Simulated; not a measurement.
# Be5S5Ni2Si2Tm, PBE: a self-consistent calculation at fixed positions

Program: an electronic-structure code (development build), plane waves with its own PAW datasets. The cell is a stack of two films. It was generated, and needn't be a real material.

## Input

Lengths are in Å, energies in eV and positions fractional. Keys for the starting density, mixing and convergence are left out.

```yaml
crystal:
  lattice:
    - [3.632148, -0.015168, 0.067741]
    - [-0.018102, 4.356428, -0.001591]
    - [0.261362, -0.005144, 14.538893]
  atoms:
    - { symbol: Be, position: [0.725254, 0.343775, 0.080657] }
    - { symbol: Be, position: [0.167984, 0.71229, 0.183137] }
    - { symbol: Be, position: [0.616778, 0.32052, 0.296514] }
    - { symbol: Be, position: [0.097802, 0.809133, 0.447612] }
    - { symbol: Be, position: [0.697419, 0.3141, 0.573646] }
    - { symbol: S, position: [0.161908, 0.558443, 0.054082] }
    - { symbol: S, position: [0.612445, 0.059194, 0.175094] }
    - { symbol: S, position: [0.13933, 0.556817, 0.320257] }
    - { symbol: S, position: [0.662044, 0.074929, 0.447447] }
    - { symbol: S, position: [0.159379, 0.558321, 0.559391] }
    - { symbol: Ni, position: [0.18681, 0.78879, 0.678111] }
    - { symbol: Ni, position: [0.847378, 0.230897, 0.678596] }
    - { symbol: Si, position: [0.339664, 0.301767, 0.931654] }
    - { symbol: Si, position: [0.324966, 0.213256, 0.786314] }
    - { symbol: Tm, position: [0.782815, 0.721729, 0.844593] }
kpoints:
  mp_grid: { grid: [5, 4, 2], shift: [0.0, 0.5, 0.0] }
magnetization:
  spin_polarized: false
scf:
  occupations: { method: fermi_dirac }
  lower_state_search: "off"
hamiltonian:
  pseudopotentials: { kind: paw }
  xc: pbe
basis:
  ecutwfc: 420
```

## Result

- Free energy: -30840.2074 eV per cell, -2056.0138 eV per atom (its zero depends on the PAW datasets)
- Energy extrapolated to zero smearing: -30839.9816 eV per cell
- Valence electrons: 107
- k-points at the start of the run: 20
- Spin: not polarised

Electrons near each atom are the smooth valence density's integral over a sphere (radii in Å: Be 1.31, S 1.32, Ni 1.38, Si 1.40, Tm 1.40). The spheres may overlap, only waves up to 11 Å⁻¹ are summed, and the values aren't ionic charges.

| Atom | Electrons |
|---|---|
| Be 1 | 2.66 |
| Be 2 | 2.15 |
| Be 3 | 2.12 |
| Be 4 | 2.46 |
| Be 5 | 3.54 |
| S 6 | 5.73 |
| S 7 | 5.57 |
| S 8 | 5.55 |
| S 9 | 5.50 |
| S 10 | 5.85 |
| Ni 11 | 17.91 |
| Ni 12 | 18.01 |
| Si 13 | 3.66 |
| Si 14 | 3.65 |
| Tm 15 | 20.97 |

Long-wave Fourier components of the smooth valence density, as its integral over the cell times exp(-iG·r), in electrons:

| h k l | d, Å | Re | Im |
|---|---|---|---|
| 0 0 1 | 14.531 | -5.44 | 39.6 |
| 0 0 2 | 7.266 | -23.6 | -8.92 |
| 0 0 3 | 4.844 | 8.18 | -4.05 |
| 0 1 0 | 4.356 | -3.01 | 13.9 |
| 0 1 -1 | 4.173 | 6.85 | 6.45 |
| 0 1 1 | 4.172 | -17.5 | 10.2 |
| 0 1 -2 | 3.737 | 9.36 | 0.32 |
| 0 1 2 | 3.735 | -19.3 | -10.9 |
| 0 0 4 | 3.633 | -18.7 | 12.7 |
| 1 0 0 | 3.630 | 17.6 | 10.4 |
| 1 0 1 | 3.553 | -16.1 | 23.2 |
| 1 0 -1 | 3.492 | 4.65 | -7.47 |
| 1 0 2 | 3.296 | -23.6 | -14.0 |
| 0 1 -3 | 3.240 | 4.06 | -8.64 |

This state isn't known to be the ground state.
